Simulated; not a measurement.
# PLiS4Zn, r2SCAN: a self-consistent calculation at fixed positions

Program: an electronic-structure code (development build), plane waves with its own PAW datasets. The cell is strained, with displaced atoms. It was generated, and needn't be a real material.

## Input

Lengths are in Å, energies in eV and positions fractional. Keys for the starting density, mixing and convergence are left out.

```yaml
crystal:
  lattice:
    - [-0.007154, 5.624802, 0.008786]
    - [5.63531, -0.007154, -0.002618]
    - [2.816111, 2.802, -4.370925]
  atoms:
    - { symbol: P, position: [0.733831, 0.253556, 0.469464] }
    - { symbol: Li, position: [0.527374, 0.510749, 0.971528] }
    - { symbol: S, position: [0.4161, 0.9506, 0.725972] }
    - { symbol: S, position: [0.103878, 0.146176, 0.232897] }
    - { symbol: S, position: [0.865961, 0.332741, 0.755591] }
    - { symbol: S, position: [0.649868, 0.575761, 0.255604] }
    - { symbol: Zn, position: [0.009213, 0.009054, 0.993943] }
kpoints:
  mp_grid: { grid: [4, 4, 4], shift: [0.0, 0.5, 0.0] }
magnetization:
  spin_polarized: false
scf:
  occupations: { method: gaussian, width: 0.0134 }
  lower_state_search: "off"
hamiltonian:
  pseudopotentials: { kind: paw }
  xc: r2scan
basis:
  ecutwfc: 500
```

## Result

- Free energy: -7916.9654 eV per cell, -1130.9951 eV per atom (its zero depends on the PAW datasets)
- Energy extrapolated to zero smearing: -7916.9654 eV per cell
- Valence electrons: 44
- k-points at the start of the run: 32
- Spin: not polarised

Electrons near each atom are the smooth valence density's integral over a sphere (radii in Å: P 1.39, Li 1.40, S 1.32, Zn 1.40). The spheres may overlap, only waves up to 11 Å⁻¹ are summed, and the values aren't ionic charges.

| Atom | Electrons |
|---|---|
| P 1 | 5.82 |
| Li 2 | 3.08 |
| S 3 | 5.83 |
| S 4 | 5.48 |
| S 5 | 5.43 |
| S 6 | 5.72 |
| Zn 7 | 11.84 |

Long-wave Fourier components of the smooth valence density, as the integral over the cell of the density times exp(-iG·r), in electrons:

| h k l | d, Å | Re | Im |
|---|---|---|---|
| 0 1 1 | 4.739 | 8.03 | 4.89 |
| 1 0 0 | 4.738 | 7.57 | 4.83 |
| 0 1 0 | 4.735 | 8.43 | -7.50 |
| 1 0 1 | 4.724 | 9.55 | -4.74 |
| 0 0 1 | 4.374 | 8.92 | 0.27 |
| 1 -1 0 | 3.986 | 8.68 | -1.31 |
| 1 1 1 | 3.976 | 8.42 | -3.45 |
| 1 -1 -1 | 2.950 | 12.7 | 9.09 |
| 1 1 0 | 2.944 | 11.1 | -10.5 |
| 1 -1 1 | 2.942 | 11.6 | -8.50 |
| 1 1 2 | 2.940 | 11.2 | 10.5 |
| 0 2 1 | 2.818 | 3.39 | -0.72 |
| 2 0 1 | 2.812 | 2.25 | 0.29 |
| 1 0 -1 | 2.592 | 6.55 | -0.27 |

This state isn't known to be the ground state.
